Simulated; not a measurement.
# Cs2FeF5Na, r2SCAN: a self-consistent calculation at fixed positions

Program: an electronic-structure code (development build), plane waves with its own PAW datasets. The cell is a crystal's, with a point defect. It was generated, and needn't be a real material.

## Input

Lengths are in Å, energies in eV and positions fractional. Keys for the starting density, mixing and convergence are left out.

```yaml
crystal:
  lattice:
    - [-0.094777, 4.530337, 4.462473]
    - [4.341339, 0.038031, 4.329665]
    - [4.252362, 4.308551, 0.127008]
  atoms:
    - { symbol: Cs, position: [0.250297, 0.25814, 0.257383] }
    - { symbol: Cs, position: [0.703949, 0.765065, 0.780522] }
    - { symbol: Fe, position: [0.030942, 0.99618, 0.01865] }
    - { symbol: F, position: [0.203498, 0.742334, 0.243607] }
    - { symbol: F, position: [0.266048, 0.72875, 0.813343] }
    - { symbol: F, position: [0.743976, 0.201457, 0.784637] }
    - { symbol: F, position: [0.277499, 0.255129, 0.731035] }
    - { symbol: F, position: [0.785751, 0.778257, 0.206388] }
    - { symbol: Na, position: [0.505187, 0.488633, 0.506577] }
kpoints:
  mp_grid: { grid: [4, 4, 4], shift: [0.0, 0.0, 0.5] }
magnetization:
  spin_polarized: false
scf:
  occupations: { method: gaussian, width: 0.0124 }
  lower_state_search: "off"
hamiltonian:
  pseudopotentials: { kind: paw }
  xc: r2scan
basis:
  ecutwfc: 500
```

## Result

- Free energy: -21401.2171 eV per cell, -2377.9130 eV per atom (its zero depends on the PAW datasets)
- Energy extrapolated to zero smearing: -21401.2171 eV per cell
- Valence electrons: 78
- k-points at the start of the run: 32
- Spin: not polarised

Electrons near each atom are the smooth valence density's integral over a sphere (radii in Å: Cs 1.40, Fe 1.40, F 0.96, Na 1.40). The spheres may overlap, only waves up to 11 Å⁻¹ are summed, and the values aren't ionic charges.

| Atom | Electrons |
|---|---|
| Cs 1 | 6.72 |
| Cs 2 | 6.71 |
| Fe 3 | 15.70 |
| F 4 | 6.79 |
| F 5 | 6.71 |
| F 6 | 6.70 |
| F 7 | 6.73 |
| F 8 | 6.71 |
| Na 9 | 8.46 |

Long-wave Fourier components of the smooth valence density, as its integral over the cell times exp(-iG·r), in electrons:

| h k l | d, Å | Re | Im |
|---|---|---|---|
| 1 0 0 | 5.204 | 5.38 | -9.14 |
| 1 1 1 | 5.057 | 10.3 | 2.88 |
| 0 1 0 | 4.998 | 7.98 | 6.54 |
| 0 0 1 | 4.864 | 11.8 | 4.97 |
| 1 0 1 | 4.392 | 15.7 | -8.87 |
| 0 1 1 | 4.341 | 30.1 | 4.86 |
| 1 1 0 | 4.327 | 16.4 | 5.63 |
| 2 1 1 | 3.178 | 7.61 | -8.59 |
| 1 -1 0 | 3.154 | 19.3 | -1.53 |
| 1 2 1 | 3.066 | 17.9 | 5.07 |
| 1 0 -1 | 3.064 | 19.3 | 6.24 |
| 1 1 2 | 3.025 | 19.7 | -2.76 |
| 0 1 -1 | 2.994 | 7.60 | 5.92 |
| 2 0 1 | 2.719 | -3.03 | -9.61 |

This state isn't known to be the ground state.
